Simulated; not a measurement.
# SmSb2O6, PBE: a self-consistent calculation at fixed positions

Program: an electronic-structure code (development build), plane waves with its own PAW datasets. The cell is a known structure type with other elements put in, then strained and with its atoms displaced. It was generated, and needn't be a real material.

## Input

Lengths are in Å, energies in eV and positions fractional. Keys for the starting density, mixing and convergence are left out.

```yaml
crystal:
  lattice:
    - [2.776722, 4.449058, -0.192527]
    - [-2.683008, 4.394952, -0.19509]
    - [0.002609, -0.22776, 5.153554]
  atoms:
    - { symbol: Sm, position: [0.001742, 0.999299, 0.987137] }
    - { symbol: Sb, position: [0.330403, 0.34654, 0.520081] }
    - { symbol: Sb, position: [0.657994, 0.681587, 0.508384] }
    - { symbol: O, position: [0.383609, 0.613487, 0.292468] }
    - { symbol: O, position: [0.005927, 0.374756, 0.296593] }
    - { symbol: O, position: [0.612318, 0.016199, 0.305525] }
    - { symbol: O, position: [0.003245, 0.617827, 0.68865] }
    - { symbol: O, position: [0.623211, 0.370568, 0.689206] }
    - { symbol: O, position: [0.381077, 0.995608, 0.698706] }
kpoints:
  mp_grid: { grid: [4, 4, 4], shift: [0.5, 0.0, 0.5] }
magnetization:
  spin_polarized: false
scf:
  occupations: { method: fermi_dirac }
  lower_state_search: "off"
hamiltonian:
  pseudopotentials: { kind: paw }
  xc: pbe
basis:
  ecutwfc: 420
```

## Result

- Free energy: -24612.5398 eV per cell, -2734.7266 eV per atom (its zero depends on the PAW datasets)
- Energy extrapolated to zero smearing: -24612.1518 eV per cell
- Valence electrons: 82
- k-points at the start of the run: 32
- Spin: not polarised

Electrons near each atom are the smooth valence density's integral over a sphere (radii in Å: Sm 1.40, Sb 1.40, O 0.95). The spheres may overlap, only waves up to 11 Å⁻¹ are summed, and the values aren't ionic charges.

| Atom | Electrons |
|---|---|
| Sm 1 | 13.64 |
| Sb 2 | 14.67 |
| Sb 3 | 14.36 |
| O 4 | 5.83 |
| O 5 | 5.78 |
| O 6 | 5.77 |
| O 7 | 5.93 |
| O 8 | 5.94 |
| O 9 | 5.84 |

Long-wave Fourier components of the smooth valence density, as its integral over the cell times exp(-iG·r), in electrons:

| h k l | d, Å | Re | Im |
|---|---|---|---|
| 0 0 1 | 5.139 | -22.1 | 2.65 |
| 1 0 0 | 4.685 | -5.04 | -0.86 |
| 0 1 0 | 4.599 | -4.15 | 0.04 |
| 1 1 0 | 4.409 | -3.89 | 0.95 |
| 1 0 -1 | 3.542 | 21.1 | -0.32 |
| 0 1 -1 | 3.511 | 20.9 | -0.87 |
| 1 1 -1 | 3.501 | 21.4 | -0.87 |
| 1 0 1 | 3.387 | 21.2 | -0.02 |
| 0 1 1 | 3.348 | 20.1 | -0.09 |
| 1 1 1 | 3.209 | 19.1 | -1.12 |
| 1 -1 0 | 2.729 | 11.7 | 1.75 |
| 2 1 0 | 2.610 | 11.5 | -0.16 |
| 0 0 2 | 2.569 | 3.65 | -2.67 |
| 1 2 0 | 2.566 | 12.0 | -2.36 |

This state isn't known to be the ground state.
